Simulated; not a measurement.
# Tl3Se6Co6Si4S4Hf4, r2SCAN: a self-consistent calculation at fixed positions

Program: an electronic-structure code (development build), plane waves with its own PAW datasets. The cell is a stack of two films. It was generated, and needn't be a real material.

## Input

Lengths are in Å, energies in eV and positions fractional. Keys for the starting density, mixing and convergence are left out.

```yaml
crystal:
  lattice:
    - [3.525345, 0.000534, 0.010136]
    - [0.000534, 3.617097, -0.018832]
    - [0.101823, -0.189178, 35.723393]
  atoms:
    - { symbol: Tl, position: [0.264566, 0.660248, 0.168839] }
    - { symbol: Tl, position: [0.719819, 0.157611, 0.367058] }
    - { symbol: Tl, position: [0.29666, 0.668563, 0.564019] }
    - { symbol: Se, position: [0.204774, 0.676101, 0.028695] }
    - { symbol: Se, position: [0.772973, 0.208369, 0.229167] }
    - { symbol: Se, position: [0.174156, 0.659927, 0.427337] }
    - { symbol: Se, position: [0.762204, 0.188744, 0.10983] }
    - { symbol: Se, position: [0.235777, 0.653118, 0.306685] }
    - { symbol: Se, position: [0.692083, 0.138975, 0.510256] }
    - { symbol: Co, position: [0.732825, 0.705419, 0.073909] }
    - { symbol: Co, position: [0.260609, 0.176885, 0.267973] }
    - { symbol: Co, position: [0.717114, 0.633046, 0.467111] }
    - { symbol: Co, position: [0.21757, 0.177588, 0.068839] }
    - { symbol: Co, position: [0.76605, 0.664235, 0.270501] }
    - { symbol: Co, position: [0.248671, 0.150979, 0.46268] }
    - { symbol: Si, position: [0.326724, 0.782064, 0.691297] }
    - { symbol: Si, position: [0.302815, 0.846887, 0.885946] }
    - { symbol: Si, position: [0.843556, 0.3422, 0.690669] }
    - { symbol: Si, position: [0.851078, 0.340257, 0.892854] }
    - { symbol: S, position: [0.319536, 0.368664, 0.611758] }
    - { symbol: S, position: [0.330491, 0.297027, 0.816278] }
    - { symbol: S, position: [0.826543, 0.862471, 0.773685] }
    - { symbol: S, position: [0.838079, 0.7975, 0.970225] }
    - { symbol: Hf, position: [0.311289, 0.307974, 0.744742] }
    - { symbol: Hf, position: [0.381298, 0.314319, 0.943186] }
    - { symbol: Hf, position: [0.838368, 0.768634, 0.645181] }
    - { symbol: Hf, position: [0.829577, 0.831896, 0.84071] }
kpoints:
  mp_grid: { grid: [5, 5, 1], shift: [0.0, 0.5, 0.0] }
magnetization:
  spin_polarized: false
scf:
  occupations: { method: cold, width: 0.0297 }
  lower_state_search: "off"
hamiltonian:
  pseudopotentials: { kind: paw }
  xc: r2scan
basis:
  ecutwfc: 500
```

## Result

- Free energy: -167150.0249 eV per cell, -6190.7417 eV per atom (its zero depends on the PAW datasets)
- Energy extrapolated to zero smearing: -167150.0250 eV per cell
- Valence electrons: 381
- k-points at the start of the run: 13
- Spin: not polarised

Electrons near each atom are the smooth valence density's integral over a sphere (radii in Å: Tl 1.40, Se 1.40, Co 1.39, Si 1.40, S 1.32, Hf 1.40). The spheres may overlap, only waves up to 11 Å⁻¹ are summed, and the values aren't ionic charges.

| Atom | Electrons |
|---|---|
| Tl 1 | 11.21 |
| Tl 2 | 11.19 |
| Tl 3 | 11.74 |
| Se 4 | 15.30 |
| Se 5 | 15.47 |
| Se 6 | 15.58 |
| Se 7 | 15.57 |
| Se 8 | 15.63 |
| Se 9 | 15.20 |
| Co 10 | 17.30 |
| Co 11 | 17.41 |
| Co 12 | 17.24 |
| Co 13 | 17.29 |
| Co 14 | 17.51 |
| Co 15 | 17.23 |
| Si 16 | 4.19 |
| Si 17 | 4.11 |
| Si 18 | 4.25 |
| Si 19 | 4.04 |
| S 20 | 5.94 |
| S 21 | 5.61 |
| S 22 | 5.63 |
| S 23 | 5.49 |
| Hf 24 | 24.21 |
| Hf 25 | 24.18 |
| Hf 26 | 24.60 |
| Hf 27 | 24.58 |

Long-wave Fourier components of the smooth valence density, as its integral over the cell times exp(-iG·r), in electrons:

| h k l | d, Å | Re | Im |
|---|---|---|---|
| 0 0 1 | 35.721 | 2.76 | -15.3 |
| 0 0 2 | 17.861 | 4.74 | 2.78 |
| 0 0 3 | 11.907 | -2.99 | -14.4 |
| 0 0 4 | 8.930 | 35.8 | -14.0 |
| 0 0 5 | 7.144 | -45.2 | -72.6 |
| 0 0 6 | 5.954 | -37.0 | 51.3 |
| 0 0 7 | 5.103 | -18.3 | 2.97 |
| 0 0 8 | 4.465 | -8.58 | 20.2 |
| 0 0 9 | 3.969 | -49.6 | 27.8 |
| 0 1 0 | 3.617 | -10.5 | 6.06 |
| 0 1 -1 | 3.602 | 9.59 | -18.6 |
| 0 1 1 | 3.595 | -7.56 | -11.3 |
| 0 0 10 | 3.572 | -83.3 | 14.8 |
| 0 1 -2 | 3.552 | -7.50 | 5.34 |

This state isn't known to be the ground state.
